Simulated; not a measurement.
# Y2Ba2Fe4O10, PBE +U: a self-consistent calculation at fixed positions

Program: an electronic-structure code (development build), plane waves with its own PAW datasets. The cell matches entry 4313215 of the Crystallography Open Database, at 0.986 times its volume per atom.

## Input

Lengths are in Å, energies in eV and positions fractional. Keys for the starting density, mixing and convergence are left out.

```yaml
crystal:
  lattice:
    - [7.82666726, 0.0, 0.0]
    - [0.0, 3.89876246, 0.0]
    - [0.0, 0.0, 7.53267606]
  atoms:
    - { symbol: "Y", position: [0.0, 0.0, 0.5], spin: 0.0 }
    - { symbol: "Y", position: [0.5, 0.0, 0.5], spin: 0.0 }
    - { symbol: Ba, position: [0.0, 0.0, 0.0], spin: 0.0 }
    - { symbol: Ba, position: [0.5, 0.0, 0.0], spin: 0.0 }
    - { symbol: Fe, position: [0.25, 0.5, 0.26414], spin: 4.0 }
    - { symbol: Fe, position: [0.75, 0.5, 0.26414], spin: -4.0 }
    - { symbol: Fe, position: [0.25, 0.5, 0.73586], spin: 4.0 }
    - { symbol: Fe, position: [0.75, 0.5, 0.73586], spin: -4.0 }
    - { symbol: O, position: [0.25, 0.5, 0.0], spin: 0.0 }
    - { symbol: O, position: [0.75, 0.5, 0.0], spin: 0.0 }
    - { symbol: O, position: [0.25, 0.0, 0.314], spin: 0.0 }
    - { symbol: O, position: [0.75, 0.0, 0.314], spin: 0.0 }
    - { symbol: O, position: [0.25, 0.0, 0.686], spin: 0.0 }
    - { symbol: O, position: [0.75, 0.0, 0.686], spin: 0.0 }
    - { symbol: O, position: [0.0, 0.5, 0.3125], spin: 0.0 }
    - { symbol: O, position: [0.5, 0.5, 0.3125], spin: 0.0 }
    - { symbol: O, position: [0.0, 0.5, 0.6875], spin: 0.0 }
    - { symbol: O, position: [0.5, 0.5, 0.6875], spin: 0.0 }
kpoints:
  mp_grid: { grid: [3, 5, 3], shift: [0.0, 0.0, 0.0] }
magnetization:
  spin_polarized: true
scf:
  occupations: { method: fermi_dirac, width: 0.0169 }
hamiltonian:
  pseudopotentials: { kind: paw }
  xc: pbe
  hubbard: { projectors: atomic, sites: [{ species: Fe, l: d, u_eff: 4.05 }] }
basis:
  ecutwfc: 420
```

## Result

- Free energy: -43199.5238 eV per cell, -2399.9735 eV per atom (its zero depends on the PAW datasets)
- Energy extrapolated to zero smearing: -43199.5238 eV per cell
- Valence electrons: 166
- k-points at the start of the run: 12
- Spin: collinear
- Total spin moment of the cell: about 0.0 μB

Electrons near each atom are the smooth valence density's integral over a sphere (radii in Å: Y 1.40, Ba 1.40, Fe 1.40, O 0.95). The spheres may overlap, only waves up to 11 Å⁻¹ are summed, and the values aren't ionic charges. The spin moments are the program's own, from other spheres that don't overlap.

| Atom | Electrons | Spin moment, μB |
|---|---|---|
| Y 1 | 8.92 | 0.00 |
| Y 2 | 8.92 | 0.00 |
| Ba 3 | 7.41 | 0.00 |
| Ba 4 | 7.41 | 0.00 |
| Fe 5 | 15.94 | 3.53 |
| Fe 6 | 15.94 | -3.53 |
| Fe 7 | 15.94 | 3.53 |
| Fe 8 | 15.94 | -3.53 |
| O 9 | 5.70 | 0.22 |
| O 10 | 5.70 | -0.22 |
| O 11 | 5.74 | 0.15 |
| O 12 | 5.74 | -0.15 |
| O 13 | 5.74 | 0.15 |
| O 14 | 5.74 | -0.15 |
| O 15 | 5.73 | 0.00 |
| O 16 | 5.73 | 0.00 |
| O 17 | 5.73 | 0.00 |
| O 18 | 5.73 | 0.00 |

Long-wave Fourier components of the smooth valence density, as the integral over the cell of the density times exp(-iG·r), in electrons:

| h k l | d, Å | Re | Im |
|---|---|---|---|
| 0 0 1 | 7.533 | -14.2 | 0.00 |
| 2 0 0 | 3.913 | -37.4 | 0.00 |
| 0 1 0 | 3.899 | -37.4 | 0.00 |
| 0 0 2 | 3.766 | -44.6 | 0.00 |
| 2 0 1 | 3.473 | -8.85 | 0.00 |
| 2 0 -1 | 3.473 | -8.85 | 0.00 |
| 0 1 1 | 3.462 | -9.20 | 0.00 |
| 0 1 -1 | 3.462 | -9.20 | 0.00 |
| 2 1 0 | 2.762 | 32.5 | 0.00 |
| 2 -1 0 | 2.762 | 32.5 | 0.00 |
| 2 0 2 | 2.714 | 47.9 | 0.00 |
| 2 0 -2 | 2.714 | 47.9 | 0.00 |
| 0 1 2 | 2.709 | 48.3 | 0.00 |
| 0 1 -2 | 2.709 | 48.3 | 0.00 |

This state isn't known to be the ground state.
